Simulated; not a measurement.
# W2BiCuO8, PBE with spin-orbit coupling: a self-consistent calculation at fixed positions

Program: an electronic-structure code (development build), plane waves with its own PAW datasets. The cell matches entry 2002544 of the Crystallography Open Database, at 1.036 times its volume per atom. It carries a charge of +1 e.

## Input

Lengths are in Å, energies in eV and positions fractional. Keys for the starting density, mixing and convergence are left out.

```yaml
crystal:
  lattice:
    - [6.145286, 0.0, 0.0]
    - [-2.133165, 5.772876, 0.0]
    - [-0.164387, -2.122673, 4.595539]
  atoms:
    - { symbol: W, position: [0.0449, 0.6198, 0.3987] }
    - { symbol: W, position: [0.3816, 0.5812, 0.8943] }
    - { symbol: Bi, position: [0.7119, 0.0995, 0.6489] }
    - { symbol: Cu, position: [0.2125, 0.1007, 0.1463] }
    - { symbol: O, position: [0.167, 0.794, 0.186] }
    - { symbol: O, position: [0.943, 0.847, 0.621] }
    - { symbol: O, position: [0.796, 0.367, 0.119] }
    - { symbol: O, position: [0.204, 0.392, 0.102] }
    - { symbol: O, position: [0.497, 0.365, 0.647] }
    - { symbol: O, position: [0.66, 0.815, 0.096] }
    - { symbol: O, position: [0.047, 0.411, 0.617] }
    - { symbol: O, position: [0.371, 0.792, 0.685] }
kpoints:
  mp_grid: { grid: [3, 4, 4], shift: [0.5, 0.0, 0.0] }
magnetization:
  noncollinear: true
  spin_orbit: true
scf:
  occupations: { method: fermi_dirac, width: 0.0186 }
hamiltonian:
  pseudopotentials: { kind: paw_fr }
  xc: pbe
total_charge: 1
basis:
  ecutwfc: 420
```

## Result

- Free energy: -44430.8833 eV per cell, -3702.5736 eV per atom (its zero depends on the PAW datasets)
- Energy extrapolated to zero smearing: -44430.8787 eV per cell
- Valence electrons: 109
- k-points at the start of the run: 26
- Spin: spinor wavefunctions, with every site's spin moment under 0.01 μB

Electrons near each atom are the smooth valence density's integral over a sphere (radii in Å: W 1.40, Bi 1.40, Cu 1.40, O 0.95). The spheres may overlap, only waves up to 11 Å⁻¹ are summed, and the values aren't ionic charges.

| Atom | Electrons |
|---|---|
| W 1 | 13.73 |
| W 2 | 13.38 |
| Bi 3 | 12.48 |
| Cu 4 | 18.37 |
| O 5 | 5.80 |
| O 6 | 5.74 |
| O 7 | 5.71 |
| O 8 | 5.75 |
| O 9 | 5.67 |
| O 10 | 5.70 |
| O 11 | 5.71 |
| O 12 | 5.72 |

Long-wave Fourier components of the smooth valence density, as the integral over the cell of the density times exp(-iG·r), in electrons:

| h k l | d, Å | Re | Im |
|---|---|---|---|
| 1 0 0 | 5.659 | 7.82 | -19.7 |
| 0 1 0 | 5.241 | -2.15 | 1.32 |
| 1 -1 0 | 4.913 | -5.41 | 4.39 |
| 0 0 1 | 4.596 | 4.99 | -2.64 |
| 0 1 -1 | 4.520 | 2.56 | 0.66 |
| 1 0 -1 | 3.954 | 5.41 | 2.49 |
| 1 -1 1 | 3.819 | -1.70 | -1.58 |
| 1 1 -1 | 3.301 | 16.5 | -36.7 |
| 1 0 1 | 3.276 | -23.0 | -28.9 |
| 1 1 0 | 3.264 | 1.49 | 4.33 |
| 2 -1 0 | 3.030 | -14.2 | -23.9 |
| 1 -1 -1 | 3.029 | 32.9 | 9.30 |
| 1 -2 1 | 2.926 | 17.4 | -27.8 |
| 0 1 1 | 2.904 | -0.52 | -8.79 |

A later search on this cell and these settings reached a state 9.7 meV per atom lower, so the state above isn't the ground state.
